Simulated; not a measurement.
# Hg13Co, a composed functional: a self-consistent calculation at fixed positions

Program: an electronic-structure code (development build), plane waves with its own PAW datasets. The cell is a known structure type with other elements put in, at an estimated volume. It was generated, and needn't be a real material.

## Input

Lengths are in Å, energies in eV and positions fractional. Keys for the starting density, mixing and convergence are left out.

```yaml
crystal:
  lattice:
    - [4.478629, 4.605052, 4.887149]
    - [4.478629, -4.605052, 4.887149]
    - [3.653398, 0.0, -4.887149]
  atoms:
    - { symbol: Hg, position: [0.3755, 0.7805, 0.322] }
    - { symbol: Hg, position: [0.2195, 0.6245, 0.678] }
    - { symbol: Hg, position: [0.6245, 0.2195, 0.678] }
    - { symbol: Hg, position: [0.7805, 0.3755, 0.322] }
    - { symbol: Co, position: [0.0, 0.0, 0.5] }
    - { symbol: Hg, position: [0.353, 0.0, 0.8] }
    - { symbol: Hg, position: [0.0, 0.647, 0.2] }
    - { symbol: Hg, position: [0.647, 0.0, 0.2] }
    - { symbol: Hg, position: [0.0, 0.353, 0.8] }
    - { symbol: Hg, position: [0.219, 0.219, 0.361] }
    - { symbol: Hg, position: [0.781, 0.781, 0.639] }
    - { symbol: Hg, position: [0.611, 0.611, 0.93] }
    - { symbol: Hg, position: [0.389, 0.389, 0.07] }
    - { symbol: Hg, position: [0.0, 0.0, 0.0] }
kpoints:
  mp_grid: { grid: [3, 3, 3], shift: [0.0, 0.0, 0.5] }
magnetization:
  spin_polarized: false
scf:
  occupations: { method: fermi_dirac }
  lower_state_search: "off"
hamiltonian:
  pseudopotentials: { kind: paw }
  xc: { exchange: { rpw86: 0.48, pbe: 0.52 }, correlation: pbe }
basis:
  ecutwfc: 420
```

## Result

- Free energy: -185217.6787 eV per cell, -13229.8342 eV per atom (its zero depends on the PAW datasets)
- Energy extrapolated to zero smearing: -185217.4845 eV per cell
- Valence electrons: 277
- k-points at the start of the run: 10
- Spin: not polarised

Electrons near each atom are the smooth valence density's integral over a sphere (radii in Å: Hg 1.40, Co 1.39). The spheres may overlap, only waves up to 11 Å⁻¹ are summed, and the values aren't ionic charges.

| Atom | Electrons |
|---|---|
| Hg 1 | 18.49 |
| Hg 2 | 18.49 |
| Hg 3 | 18.49 |
| Hg 4 | 18.49 |
| Co 5 | 15.97 |
| Hg 6 | 18.50 |
| Hg 7 | 18.50 |
| Hg 8 | 18.50 |
| Hg 9 | 18.50 |
| Hg 10 | 18.49 |
| Hg 11 | 18.49 |
| Hg 12 | 18.51 |
| Hg 13 | 18.51 |
| Hg 14 | 18.49 |

Long-wave Fourier components of the smooth valence density, as its integral over the cell times exp(-iG·r), in electrons:

| h k l | d, Å | Re | Im |
|---|---|---|---|
| 0 1 0 | 7.520 | 8.89 | 0.00 |
| 1 0 0 | 7.520 | 8.89 | 0.00 |
| 1 1 0 | 6.513 | 3.54 | 0.00 |
| 0 0 1 | 5.995 | 2.16 | 0.00 |
| 0 1 -1 | 4.954 | -13.4 | 0.00 |
| 1 0 -1 | 4.954 | -13.4 | 0.00 |
| 1 1 -1 | 4.887 | -7.03 | 0.00 |
| 1 -1 0 | 4.605 | 3.17 | 0.00 |
| 1 0 1 | 4.460 | -14.2 | 0.00 |
| 0 1 1 | 4.460 | -14.2 | 0.00 |
| 1 1 1 | 4.052 | 2.34 | 0.00 |
| 1 2 0 | 3.928 | -0.56 | 0.00 |
| 2 1 0 | 3.928 | -0.56 | 0.00 |
| 0 2 0 | 3.760 | 0.86 | 0.00 |

This state isn't known to be the ground state.
